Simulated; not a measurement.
# Rh4Tb2, LDA: a self-consistent calculation at fixed positions

Program: an electronic-structure code (development build), plane waves with its own PAW datasets. The cell is a slab in vacuum. It was generated, and needn't be a real material.

## Input

Lengths are in Å, energies in eV and positions fractional. Keys for the starting density, mixing and convergence are left out.

```yaml
crystal:
  lattice:
    - [5.390831, 0.0, 0.0]
    - [2.778622, 4.679925, 0.0]
    - [0.0, 0.0, 20.06797129]
  atoms:
    - { symbol: Rh, position: [0.883953, 0.865346, 0.56928187] }
    - { symbol: Rh, position: [0.881749, 0.424907, 0.5764395] }
    - { symbol: Rh, position: [0.396512, 0.886691, 0.56284762] }
    - { symbol: Rh, position: [0.718626, 0.769543, 0.4612997] }
    - { symbol: Tb, position: [0.063882, 0.04255, 0.4235605] }
    - { symbol: Tb, position: [0.408037, 0.382159, 0.48703989] }
kpoints:
  mp_grid: { grid: [4, 4, 1], shift: [0.0, 0.5, 0.0] }
magnetization:
  spin_polarized: false
scf:
  occupations: { method: gaussian, width: 0.1074 }
  lower_state_search: "off"
hamiltonian:
  pseudopotentials: { kind: paw }
  xc: lda
efield:
  axis: 3
  dipole_correction: true
  amplitude: -0.209
basis:
  ecutwfc: 420
```

## Result

- Free energy: -44567.0145 eV per cell, -7427.8358 eV per atom (its zero depends on the PAW datasets)
- Energy extrapolated to zero smearing: -44566.7195 eV per cell
- Valence electrons: 106
- k-points at the start of the run: 8
- Spin: not polarised

Electrons near each atom are the smooth valence density's integral over a sphere (radii in Å: Rh 1.40, Tb 1.40). The spheres may overlap, only waves up to 11 Å⁻¹ are summed, and the values aren't ionic charges.

| Atom | Electrons |
|---|---|
| Rh 1 | 16.20 |
| Rh 2 | 16.09 |
| Rh 3 | 16.16 |
| Rh 4 | 16.20 |
| Tb 5 | 16.83 |
| Tb 6 | 16.86 |

Long-wave Fourier components of the smooth valence density, as its integral over the cell times exp(-iG·r), in electrons:

| h k l | d, Å | Re | Im |
|---|---|---|---|
| 0 0 1 | 20.068 | -97.2 | 7.21 |
| 0 0 2 | 10.034 | 73.6 | -12.1 |
| 0 0 3 | 6.689 | -42.0 | 13.3 |
| 0 0 4 | 5.017 | 10.2 | -10.3 |
| 1 1 0 | 4.707 | -6.30 | -8.44 |
| 0 1 0 | 4.680 | 12.4 | 12.9 |
| 1 0 0 | 4.635 | 7.83 | 9.87 |
| 1 1 1 | 4.583 | 8.37 | 0.57 |
| 1 1 -1 | 4.583 | 4.31 | 11.8 |
| 0 1 1 | 4.558 | -14.5 | -15.8 |
| 0 1 -1 | 4.558 | -6.26 | -8.01 |
| 1 0 1 | 4.516 | -10.1 | -8.60 |
| 1 0 -1 | 4.516 | -0.26 | -8.93 |
| 1 1 2 | 4.262 | -10.2 | 9.23 |

This state isn't known to be the ground state.
